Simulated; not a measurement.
# Cs2Er2Zn2Se6, PBE: a self-consistent calculation at fixed positions

Program: an electronic-structure code (development build), plane waves with its own PAW datasets. The cell is a known structure type with other elements put in, then strained and with its atoms displaced. It was generated, and needn't be a real material.

## Input

Lengths are in Å, energies in eV and positions fractional. Keys for the starting density, mixing and convergence are left out.

```yaml
crystal:
  lattice:
    - [4.159976, 0.000947, 0.001231]
    - [2.078174, -7.976265, 0.001418]
    - [-0.003257, 0.001109, -11.002741]
  atoms:
    - { symbol: Cs, position: [0.724866, 0.51175, 0.755149] }
    - { symbol: Cs, position: [0.226433, 0.490469, 0.246924] }
    - { symbol: Er, position: [0.996586, 3.0e-06, 0.005354] }
    - { symbol: Er, position: [0.992432, 0.000879, 0.503753] }
    - { symbol: Zn, position: [0.440396, 0.087078, 0.767244] }
    - { symbol: Zn, position: [0.53094, 0.935091, 0.240437] }
    - { symbol: Se, position: [0.383558, 0.234587, 0.935377] }
    - { symbol: Se, position: [0.645988, 0.749198, 0.432647] }
    - { symbol: Se, position: [0.597453, 0.769943, 0.053401] }
    - { symbol: Se, position: [0.367585, 0.240266, 0.559648] }
    - { symbol: Se, position: [0.038055, 0.897377, 0.742686] }
    - { symbol: Se, position: [0.965191, 0.124882, 0.259133] }
kpoints:
  mp_grid: { grid: [5, 3, 2], shift: [0.0, 0.5, 0.5] }
magnetization:
  spin_polarized: false
scf:
  occupations: { method: fermi_dirac }
  lower_state_search: "off"
hamiltonian:
  pseudopotentials: { kind: paw }
  xc: pbe
basis:
  ecutwfc: 420
```

## Result

- Free energy: -74981.4304 eV per cell, -6248.4525 eV per atom (its zero depends on the PAW datasets)
- Energy extrapolated to zero smearing: -74980.8236 eV per cell
- Valence electrons: 182
- k-points at the start of the run: 15
- Spin: not polarised

Electrons near each atom are the smooth valence density's integral over a sphere (radii in Å: Cs 1.40, Er 1.40, Zn 1.40, Se 1.40). The spheres may overlap, only waves up to 11 Å⁻¹ are summed, and the values aren't ionic charges.

| Atom | Electrons |
|---|---|
| Cs 1 | 6.69 |
| Cs 2 | 6.70 |
| Er 3 | 19.91 |
| Er 4 | 19.91 |
| Zn 5 | 11.45 |
| Zn 6 | 11.26 |
| Se 7 | 15.17 |
| Se 8 | 14.98 |
| Se 9 | 15.08 |
| Se 10 | 15.01 |
| Se 11 | 15.10 |
| Se 12 | 15.08 |

Long-wave Fourier components of the smooth valence density, as its integral over the cell times exp(-iG·r), in electrons:

| h k l | d, Å | Re | Im |
|---|---|---|---|
| 0 0 1 | 11.003 | 1.04 | 0.07 |
| 0 1 0 | 7.977 | 72.6 | -3.00 |
| 0 1 -1 | 6.459 | -9.48 | -0.23 |
| 0 1 1 | 6.457 | 14.3 | 1.29 |
| 0 0 2 | 5.501 | 17.1 | 1.76 |
| 0 1 -2 | 4.529 | 9.15 | 4.71 |
| 0 1 2 | 4.528 | 13.5 | 0.63 |
| 1 0 0 | 4.026 | 3.96 | -1.26 |
| 1 1 0 | 4.025 | -1.16 | -1.83 |
| 0 2 0 | 3.988 | 7.09 | -3.31 |
| 1 0 -1 | 3.781 | -21.5 | -0.69 |
| 1 1 -1 | 3.781 | 17.9 | -3.11 |
| 1 0 1 | 3.780 | 9.10 | -3.31 |
| 1 1 1 | 3.779 | -19.9 | 0.16 |

This state isn't known to be the ground state.
